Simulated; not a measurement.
# Ni2O2, PBE: a self-consistent calculation at fixed positions

Program: an electronic-structure code (development build), plane waves with its own PAW datasets. The cell is a known structure type with other elements put in, at an estimated volume. It was generated, and needn't be a real material.

## Input

Lengths are in Å, energies in eV and positions fractional. Keys for the starting density, mixing and convergence are left out.

```yaml
crystal:
  lattice:
    - [4.25571892, 2.12785946, 2.12785946]
    - [2.12785946, 4.25571892, 2.12785946]
    - [2.12785946, 2.12785946, 4.25571892]
  atoms:
    - { symbol: Ni, position: [0.0, 0.0, 0.0], spin: 2.0 }
    - { symbol: Ni, position: [0.5, 0.5, 0.5], spin: -2.0 }
    - { symbol: O, position: [0.25, 0.25, 0.25] }
    - { symbol: O, position: [0.75, 0.75, 0.75] }
kpoints:
  mp_grid: { grid: [7, 7, 7], shift: [0.5, 0.5, 0.5] }
magnetization:
  spin_polarized: true
scf:
  occupations: { method: fermi_dirac }
hamiltonian:
  pseudopotentials: { kind: paw }
  xc: pbe
basis:
  ecutwfc: 420
```

## Result

- Free energy: -12811.8379 eV per cell, -3202.9595 eV per atom (its zero depends on the PAW datasets)
- Energy extrapolated to zero smearing: -12811.8362 eV per cell
- Valence electrons: 48
- k-points at the start of the run: 44
- Spin: collinear
- Total spin moment of the cell: about 0.0 μB

Electrons near each atom are the smooth valence density's integral over a sphere (radii in Å: Ni 1.38, O 0.95). The spheres may overlap, only waves up to 11 Å⁻¹ are summed, and the values aren't ionic charges. The spin moments are the program's own, from other spheres that don't overlap.

| Atom | Electrons | Spin moment, μB |
|---|---|---|
| Ni 1 | 17.44 | 1.39 |
| Ni 2 | 17.44 | -1.39 |
| O 3 | 5.62 | 0.00 |
| O 4 | 5.62 | 0.00 |

Long-wave Fourier components of the smooth valence density, as its integral over the cell times exp(-iG·r), in electrons:

| h k l | d, Å | Re | Im |
|---|---|---|---|
| 0 1 1 | 2.457 | 16.7 | 0.00 |
| 2 2 2 | 2.457 | 16.7 | 0.00 |
| 1 0 1 | 2.457 | 16.7 | 0.00 |
| 1 1 0 | 2.457 | 16.7 | 0.00 |
| 1 1 2 | 2.128 | 28.5 | 0.00 |
| 1 2 1 | 2.128 | 28.5 | 0.00 |
| 2 1 1 | 2.128 | 28.5 | 0.00 |
| 1 0 -1 | 1.505 | 19.4 | 0.00 |
| 1 -1 0 | 1.505 | 19.4 | 0.00 |
| 2 3 3 | 1.505 | 19.4 | 0.00 |
| 3 2 3 | 1.505 | 19.4 | 0.00 |
| 0 1 -1 | 1.505 | 19.4 | 0.00 |
| 3 3 2 | 1.505 | 19.4 | 0.00 |
| 1 2 3 | 1.283 | 10.3 | 0.00 |

This state isn't known to be the ground state.
